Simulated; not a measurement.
# Cs2Ni2Cl6, r2SCAN: a self-consistent calculation at fixed positions

Program: an electronic-structure code (development build), plane waves with its own PAW datasets. The cell is a slab in vacuum. It was generated, and needn't be a real material.

## Input

Lengths are in Å, energies in eV and positions fractional. Keys for the starting density, mixing and convergence are left out.

```yaml
crystal:
  lattice:
    - [6.243211, 0.0, 0.0]
    - [0.405049, 7.156167, 0.0]
    - [0.0, 0.0, 15.902094]
  atoms:
    - { symbol: Cs, position: [0.827882, 0.72218, 0.332134] }
    - { symbol: Cs, position: [0.253056, 0.750123, 0.065342] }
    - { symbol: Ni, position: [0.042467, 0.222635, 0.208294], spin: 2.0 }
    - { symbol: Ni, position: [0.523792, 0.229701, 0.206623], spin: 2.0 }
    - { symbol: Cl, position: [0.299368, 0.46102, 0.265053] }
    - { symbol: Cl, position: [0.816483, 0.210153, 0.32388] }
    - { symbol: Cl, position: [0.283178, 0.995675, 0.264417] }
    - { symbol: Cl, position: [0.76897, 0.003245, 0.134898] }
    - { symbol: Cl, position: [0.269874, 0.244447, 0.06894] }
    - { symbol: Cl, position: [0.766577, 0.471653, 0.140364] }
kpoints:
  mp_grid: { grid: [3, 3, 1], shift: [0.0, 0.5, 0.0] }
magnetization:
  spin_polarized: true
scf:
  occupations: { method: fermi_dirac }
hamiltonian:
  pseudopotentials: { kind: paw }
  xc: r2scan
basis:
  ecutwfc: 500
```

## Result

- Free energy: -29578.1605 eV per cell, -2957.8161 eV per atom (its zero depends on the PAW datasets)
- Energy extrapolated to zero smearing: -29578.1605 eV per cell
- Valence electrons: 96
- k-points at the start of the run: 5
- Spin: collinear
- Total spin moment of the cell: about 4.0 μB

Electrons near each atom are the smooth valence density's integral over a sphere (radii in Å: Cs 1.40, Ni 1.38, Cl 1.28). The spheres may overlap, only waves up to 11 Å⁻¹ are summed, and the values aren't ionic charges. The spin moments are the program's own, from other spheres that don't overlap.

| Atom | Electrons | Spin moment, μB |
|---|---|---|
| Cs 1 | 6.67 | 0.00 |
| Cs 2 | 6.67 | 0.00 |
| Ni 3 | 17.04 | 1.62 |
| Ni 4 | 17.01 | 1.62 |
| Cl 5 | 6.25 | 0.09 |
| Cl 6 | 6.24 | 0.10 |
| Cl 7 | 6.25 | 0.10 |
| Cl 8 | 6.21 | 0.10 |
| Cl 9 | 6.18 | 0.11 |
| Cl 10 | 6.19 | 0.11 |

Long-wave Fourier components of the smooth valence density, as its integral over the cell times exp(-iG·r), in electrons:

| h k l | d, Å | Re | Im |
|---|---|---|---|
| 0 0 1 | 15.902 | 23.9 | -78.3 |
| 0 0 2 | 7.951 | -42.4 | -26.6 |
| 0 1 0 | 7.156 | 5.85 | -34.5 |
| 0 1 1 | 6.526 | -31.7 | -14.6 |
| 0 1 -1 | 6.526 | 34.9 | -4.04 |
| 1 0 0 | 6.233 | 2.54 | -2.76 |
| 1 0 1 | 5.803 | -1.96 | -10.1 |
| 1 0 -1 | 5.803 | -2.95 | -6.01 |
| 0 1 2 | 5.319 | -21.5 | 26.6 |
| 0 1 -2 | 5.319 | 13.4 | 31.6 |
| 0 0 3 | 5.301 | -14.3 | 17.1 |
| 1 0 2 | 4.905 | -5.22 | 0.71 |
| 1 0 -2 | 4.905 | 4.24 | -6.15 |
| 1 1 0 | 4.838 | -0.42 | 1.28 |

This state isn't known to be the ground state.
